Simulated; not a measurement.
# Sb2Te3, r2SCAN with spin-orbit coupling: a self-consistent calculation at fixed positions

Program: an electronic-structure code (development build), plane waves with its own PAW datasets. The cell is strained, with displaced atoms. It was generated, and needn't be a real material.

## Input

Lengths are in Å, energies in eV and positions fractional. Keys for the starting density, mixing and convergence are left out.

```yaml
crystal:
  lattice:
    - [4.038987, -0.037546, 0.048583]
    - [-2.052009, 3.807451, -0.069037]
    - [-1.916171, 1.160258, 9.981752]
  atoms:
    - { symbol: Sb, position: [0.590483, 0.374258, 0.801167] }
    - { symbol: Sb, position: [0.409915, 0.580228, 0.199182] }
    - { symbol: Te, position: [0.749571, 0.202029, 0.359973] }
    - { symbol: Te, position: [0.199072, 0.7942, 0.636458] }
    - { symbol: Te, position: [0.984907, 0.011941, 0.005329] }
kpoints:
  mp_grid: { grid: [5, 5, 2], shift: [0.5, 0.5, 0.5] }
magnetization:
  noncollinear: true
  spin_orbit: true
scf:
  occupations: { method: fermi_dirac, width: 0.012 }
hamiltonian:
  pseudopotentials: { kind: paw_fr }
  xc: r2scan
basis:
  ecutwfc: 500
```

## Result

- Free energy: -33927.1972 eV per cell, -6785.4394 eV per atom (its zero depends on the PAW datasets)
- Energy extrapolated to zero smearing: -33927.1972 eV per cell
- Valence electrons: 78
- k-points at the start of the run: 25
- Spin: spinor wavefunctions, with every site's spin moment under 0.01 μB

Electrons near each atom are the smooth valence density's integral over a sphere (radii in Å: Sb 1.40, Te 1.40). The spheres may overlap, only waves up to 11 Å⁻¹ are summed, and the values aren't ionic charges.

| Atom | Electrons |
|---|---|
| Sb 1 | 12.97 |
| Sb 2 | 13.01 |
| Te 3 | 14.12 |
| Te 4 | 14.09 |
| Te 5 | 14.13 |

Long-wave Fourier components of the smooth valence density, as the integral over the cell of the density times exp(-iG·r), in electrons:

| h k l | d, Å | Re | Im |
|---|---|---|---|
| 0 0 1 | 10.017 | 4.48 | -0.74 |
| 0 0 2 | 5.008 | -10.5 | -0.91 |
| 0 1 0 | 3.769 | 1.08 | -3.09 |
| 0 1 1 | 3.652 | -2.70 | -0.72 |
| 1 -1 -1 | 3.551 | 0.40 | 5.05 |
| 1 0 0 | 3.517 | -2.83 | 1.54 |
| 1 -1 0 | 3.516 | -1.66 | -2.02 |
| 1 0 -1 | 3.436 | -2.55 | -1.33 |
| 0 1 -1 | 3.414 | 5.98 | -2.72 |
| 0 0 3 | 3.339 | 12.1 | -0.39 |
| 1 0 1 | 3.212 | 8.22 | 2.86 |
| 1 -1 -2 | 3.199 | 5.53 | 5.97 |
| 0 1 2 | 3.171 | 45.7 | 1.76 |
| 1 -1 1 | 3.126 | 45.2 | 1.59 |

This state isn't known to be the ground state.
